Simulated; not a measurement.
# K2O4Pr2, LDA: a self-consistent calculation at fixed positions

Program: an electronic-structure code (development build), plane waves with its own PAW datasets. The cell matches entry 1527249 of the Crystallography Open Database, at 0.985 times its volume per atom.

## Input

Lengths are in Å, energies in eV and positions fractional. Keys for the starting density, mixing and convergence are left out.

```yaml
crystal:
  lattice:
    - [0.0, 2.09096092, 12.37063329]
    - [3.62164191, 0.0, 0.0]
    - [0.0, -2.09095097, 6.18531664]
  atoms:
    - { symbol: K, position: [0.0, 0.0, 0.0] }
    - { symbol: K, position: [0.5, 0.5, 0.0] }
    - { symbol: O, position: [0.23, 0.0, 0.23] }
    - { symbol: O, position: [0.73, 0.5, 0.23] }
    - { symbol: O, position: [0.27, 0.5, 0.77] }
    - { symbol: O, position: [0.77, 0.0, 0.77] }
    - { symbol: Pr, position: [0.0, 0.5, 0.5] }
    - { symbol: Pr, position: [0.5, 0.0, 0.5] }
kpoints:
  mp_grid: { grid: [3, 5, 6], shift: [0.0, 0.0, 0.5] }
magnetization:
  spin_polarized: true
scf:
  occupations: { method: fermi_dirac }
hamiltonian:
  pseudopotentials: { kind: paw }
  xc: lda
basis:
  ecutwfc: 420
```

## Result

- Free energy: -18728.9612 eV per cell, -2341.1201 eV per atom (its zero depends on the PAW datasets)
- Energy extrapolated to zero smearing: -18728.6793 eV per cell
- Valence electrons: 68
- k-points at the start of the run: 27
- Spin: collinear
- Total spin moment of the cell: about 4.0 μB

Electrons near each atom are the smooth valence density's integral over a sphere (radii in Å: K 1.40, O 0.95, Pr 1.40). The spheres may overlap, only waves up to 11 Å⁻¹ are summed, and the values aren't ionic charges. The spin moments are the program's own, from other spheres that don't overlap.

| Atom | Electrons | Spin moment, μB |
|---|---|---|
| K 1 | 7.89 | 0.01 |
| K 2 | 7.89 | 0.01 |
| O 3 | 5.60 | -0.04 |
| O 4 | 5.60 | -0.04 |
| O 5 | 5.60 | -0.04 |
| O 6 | 5.60 | -0.04 |
| Pr 7 | 10.55 | 1.86 |
| Pr 8 | 10.55 | 1.86 |

Long-wave Fourier components of the smooth valence density, as its integral over the cell times exp(-iG·r), in electrons:

| h k l | d, Å | Re | Im |
|---|---|---|---|
| 2 0 1 | 6.185 | -14.0 | 0.00 |
| 4 0 2 | 3.093 | 8.63 | 0.00 |
| 1 1 0 | 3.093 | 0.97 | 0.00 |
| 1 -1 0 | 3.093 | 0.97 | 0.00 |
| 0 0 1 | 3.093 | 0.97 | 0.00 |
| 1 1 1 | 2.971 | 3.66 | 0.00 |
| 1 -1 1 | 2.971 | 3.66 | 0.00 |
| 2 0 0 | 2.971 | 3.66 | 0.00 |
| 3 1 1 | 2.598 | 32.1 | 0.00 |
| 3 -1 1 | 2.598 | 32.1 | 0.00 |
| 2 0 2 | 2.598 | 32.1 | 0.00 |
| 4 0 1 | 2.396 | 8.84 | 0.00 |
| 3 1 2 | 2.396 | 8.84 | 0.00 |
| 3 -1 2 | 2.396 | 8.84 | 0.00 |

This state isn't known to be the ground state. An open f shell has many self-consistent states, and a run often ends in a higher one.
